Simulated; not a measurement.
# MoNi4, PBE: a self-consistent calculation at fixed positions

Program: an electronic-structure code (development build), plane waves with its own PAW datasets. The cell matches entry 1523776 of the Crystallography Open Database, at 0.975 times its volume per atom.

## Input

Lengths are in Å, energies in eV and positions fractional. Keys for the starting density, mixing and convergence are left out.

```yaml
crystal:
  lattice:
    - [0.0, 0.0, 3.533911]
    - [2.835855, -2.835855, 1.766956]
    - [2.835855, 2.835855, -1.766956]
  atoms:
    - { symbol: Mo, position: [0.0, 0.0, 0.0] }
    - { symbol: Ni, position: [0.4, 0.8, 0.6] }
    - { symbol: Ni, position: [0.2, 0.4, 0.8] }
    - { symbol: Ni, position: [0.6, 0.2, 0.4] }
    - { symbol: Ni, position: [0.8, 0.6, 0.2] }
kpoints:
  mp_grid: { grid: [6, 5, 5], shift: [0.5, 0.5, 0.5] }
magnetization:
  spin_polarized: false
scf:
  occupations: { method: fermi_dirac }
  lower_state_search: "off"
hamiltonian:
  pseudopotentials: { kind: paw }
  xc: pbe
basis:
  ecutwfc: 420
```

## Result

- Free energy: -28315.4054 eV per cell, -5663.0811 eV per atom (its zero depends on the PAW datasets)
- Energy extrapolated to zero smearing: -28315.3219 eV per cell
- Valence electrons: 86
- k-points at the start of the run: 75
- Spin: not polarised

Electrons near each atom are the smooth valence density's integral over a sphere (radii in Å: Mo 1.40, Ni 1.38). The spheres may overlap, only waves up to 11 Å⁻¹ are summed, and the values aren't ionic charges.

| Atom | Electrons |
|---|---|
| Mo 1 | 12.98 |
| Ni 2 | 18.10 |
| Ni 3 | 18.10 |
| Ni 4 | 18.10 |
| Ni 5 | 18.10 |

Long-wave Fourier components of the smooth valence density, as its integral over the cell times exp(-iG·r), in electrons:

| h k l | d, Å | Re | Im |
|---|---|---|---|
| 0 0 1 | 4.011 | -5.41 | 0.00 |
| 0 1 0 | 4.011 | -5.41 | 0.00 |
| 1 1 -1 | 2.999 | -5.95 | 0.00 |
| 1 0 0 | 2.999 | -5.95 | 0.00 |
| 1 0 -1 | 2.999 | -5.95 | 0.00 |
| 1 1 0 | 2.999 | -5.95 | 0.00 |
| 0 1 -1 | 2.836 | -6.05 | 0.00 |
| 0 1 1 | 2.836 | -6.05 | 0.00 |
| 1 0 -2 | 2.061 | -6.15 | 0.00 |
| 1 1 -2 | 2.061 | 47.3 | 0.00 |
| 1 2 -1 | 2.061 | -6.15 | 0.00 |
| 1 0 1 | 2.061 | 47.3 | 0.00 |
| 1 1 1 | 2.061 | -6.15 | 0.00 |
| 1 2 0 | 2.061 | 47.3 | 0.00 |

This state isn't known to be the ground state.
